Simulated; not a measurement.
# NGeCa3, a composed functional: a self-consistent calculation at fixed positions

Program: an electronic-structure code (development build), plane waves with its own PAW datasets. The cell is a slab in vacuum. It was generated, and needn't be a real material.

## Input

Lengths are in Å, energies in eV and positions fractional. Keys for the starting density, mixing and convergence are left out.

```yaml
crystal:
  lattice:
    - [4.75768, 0.0, 0.0]
    - [-0.024157, -4.784468, 0.0]
    - [0.0, 0.0, 19.39225083]
  atoms:
    - { symbol: "N", position: [0.432985, 0.467033, 0.55953332] }
    - { symbol: Ge, position: [0.011309, 0.977288, 0.44133507] }
    - { symbol: Ca, position: [0.961906, 0.490351, 0.56116977] }
    - { symbol: Ca, position: [0.471299, 0.525897, 0.43831941] }
    - { symbol: Ca, position: [0.47193, 0.021476, 0.56168059] }
kpoints:
  mp_grid: { grid: [4, 4, 1], shift: [0.5, 0.5, 0.0] }
magnetization:
  spin_polarized: false
scf:
  occupations: { method: fermi_dirac, width: 0.0106 }
  lower_state_search: "off"
hamiltonian:
  pseudopotentials: { kind: paw }
  xc: { exchange: { b88: 0.68, rpbe: 0.32 }, correlation: lda }
efield:
  axis: 3
  dipole_correction: true
  amplitude: 0.178
basis:
  ecutwfc: 420
```

## Result

- Free energy: -10261.5165 eV per cell, -2052.3033 eV per atom (its zero depends on the PAW datasets)
- Energy extrapolated to zero smearing: -10261.5126 eV per cell
- Valence electrons: 49
- k-points at the start of the run: 8
- Spin: not polarised

Electrons near each atom are the smooth valence density's integral over a sphere (radii in Å: N 1.02, Ge 1.40, Ca 1.40). The spheres may overlap, only waves up to 11 Å⁻¹ are summed, and the values aren't ionic charges.

| Atom | Electrons |
|---|---|
| N 1 | 4.80 |
| Ge 2 | 12.74 |
| Ca 3 | 8.59 |
| Ca 4 | 8.46 |
| Ca 5 | 8.65 |

Long-wave Fourier components of the smooth valence density, as its integral over the cell times exp(-iG·r), in electrons:

| h k l | d, Å | Re | Im |
|---|---|---|---|
| 0 0 1 | 19.392 | -44.8 | 0.43 |
| 0 0 2 | 9.696 | 33.6 | -0.70 |
| 0 0 3 | 6.464 | -18.2 | 0.70 |
| 0 0 4 | 4.848 | 2.30 | -0.43 |
| 0 1 0 | 4.785 | -0.14 | 0.47 |
| 1 0 0 | 4.758 | 0.25 | -3.68 |
| 0 1 1 | 4.645 | 2.02 | -3.74 |
| 0 1 -1 | 4.645 | -1.91 | 2.84 |
| 1 0 1 | 4.621 | -0.55 | 0.10 |
| 1 0 -1 | 4.621 | -0.08 | 6.64 |
| 0 1 2 | 4.291 | -3.37 | 6.32 |
| 0 1 -2 | 4.291 | 3.69 | -5.56 |
| 1 0 2 | 4.271 | 0.93 | 3.37 |
| 1 0 -2 | 4.271 | 0.05 | -8.43 |

This state isn't known to be the ground state.
